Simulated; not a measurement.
# Y2Br4O8, r2SCAN: a self-consistent calculation at fixed positions

Program: an electronic-structure code (development build), plane waves with its own PAW datasets. The cell is a known structure type with other elements put in, at an estimated volume. It was generated, and needn't be a real material.

## Input

Lengths are in Å, energies in eV and positions fractional. Keys for the starting density, mixing and convergence are left out.

```yaml
crystal:
  lattice:
    - [5.917749, 0.0, 0.0]
    - [2.958875, -6.491349, 0.0]
    - [0.0, 0.0, -5.914761]
  atoms:
    - { symbol: "Y", position: [0.25, 0.5, 0.75] }
    - { symbol: "Y", position: [0.75, 0.5, 0.25] }
    - { symbol: Br, position: [0.58227, 0.83546, 0.75] }
    - { symbol: Br, position: [0.91773, 0.16454, 0.75] }
    - { symbol: Br, position: [0.41773, 0.16454, 0.25] }
    - { symbol: Br, position: [0.08227, 0.83546, 0.25] }
    - { symbol: O, position: [0.48323, 0.70094, 0.9135] }
    - { symbol: O, position: [0.01677, 0.29906, 0.9135] }
    - { symbol: O, position: [0.68417, 0.29906, 0.5865] }
    - { symbol: O, position: [0.81583, 0.70094, 0.5865] }
    - { symbol: O, position: [0.51677, 0.29906, 0.0865] }
    - { symbol: O, position: [0.98323, 0.70094, 0.0865] }
    - { symbol: O, position: [0.31583, 0.70094, 0.4135] }
    - { symbol: O, position: [0.18417, 0.29906, 0.4135] }
kpoints:
  mp_grid: { grid: [4, 3, 3], shift: [0.0, 0.5, 0.0] }
magnetization:
  spin_polarized: false
scf:
  occupations: { method: fermi_dirac }
  lower_state_search: "off"
hamiltonian:
  pseudopotentials: { kind: paw }
  xc: r2scan
basis:
  ecutwfc: 500
```

## Result

- Free energy: -23426.7704 eV per cell, -1673.3407 eV per atom (its zero depends on the PAW datasets)
- Energy extrapolated to zero smearing: -23426.6415 eV per cell
- Valence electrons: 98
- k-points at the start of the run: 14
- Spin: not polarised

Electrons near each atom are the smooth valence density's integral over a sphere (radii in Å: Y 1.40, Br 1.40, O 0.95). The spheres may overlap, only waves up to 11 Å⁻¹ are summed, and the values aren't ionic charges.

| Atom | Electrons |
|---|---|
| Y 1 | 8.58 |
| Y 2 | 8.58 |
| Br 3 | 7.78 |
| Br 4 | 7.78 |
| Br 5 | 7.78 |
| Br 6 | 7.78 |
| O 7 | 5.84 |
| O 8 | 5.84 |
| O 9 | 5.84 |
| O 10 | 5.84 |
| O 11 | 5.84 |
| O 12 | 5.84 |
| O 13 | 5.84 |
| O 14 | 5.84 |

Long-wave Fourier components of the smooth valence density, as its integral over the cell times exp(-iG·r), in electrons:

| h k l | d, Å | Re | Im |
|---|---|---|---|
| 0 1 0 | 6.491 | -19.9 | 0.00 |
| 1 0 1 | 3.982 | -2.86 | 0.00 |
| 1 0 -1 | 3.982 | 2.86 | 0.00 |
| 1 1 1 | 3.982 | 2.86 | 0.00 |
| 1 1 -1 | 3.982 | -2.86 | 0.00 |
| 0 2 0 | 3.246 | -24.8 | 0.00 |
| 1 2 1 | 3.008 | 24.0 | 0.00 |
| 1 2 -1 | 3.008 | -24.0 | 0.00 |
| 1 -1 1 | 3.008 | -24.0 | 0.00 |
| 1 -1 -1 | 3.008 | 24.0 | 0.00 |
| 2 1 0 | 2.959 | 2.65 | 0.00 |
| 0 0 2 | 2.957 | -3.72 | 0.00 |
| 2 2 0 | 2.692 | 0.27 | 0.00 |
| 2 0 0 | 2.692 | 0.27 | 0.00 |

This state isn't known to be the ground state.
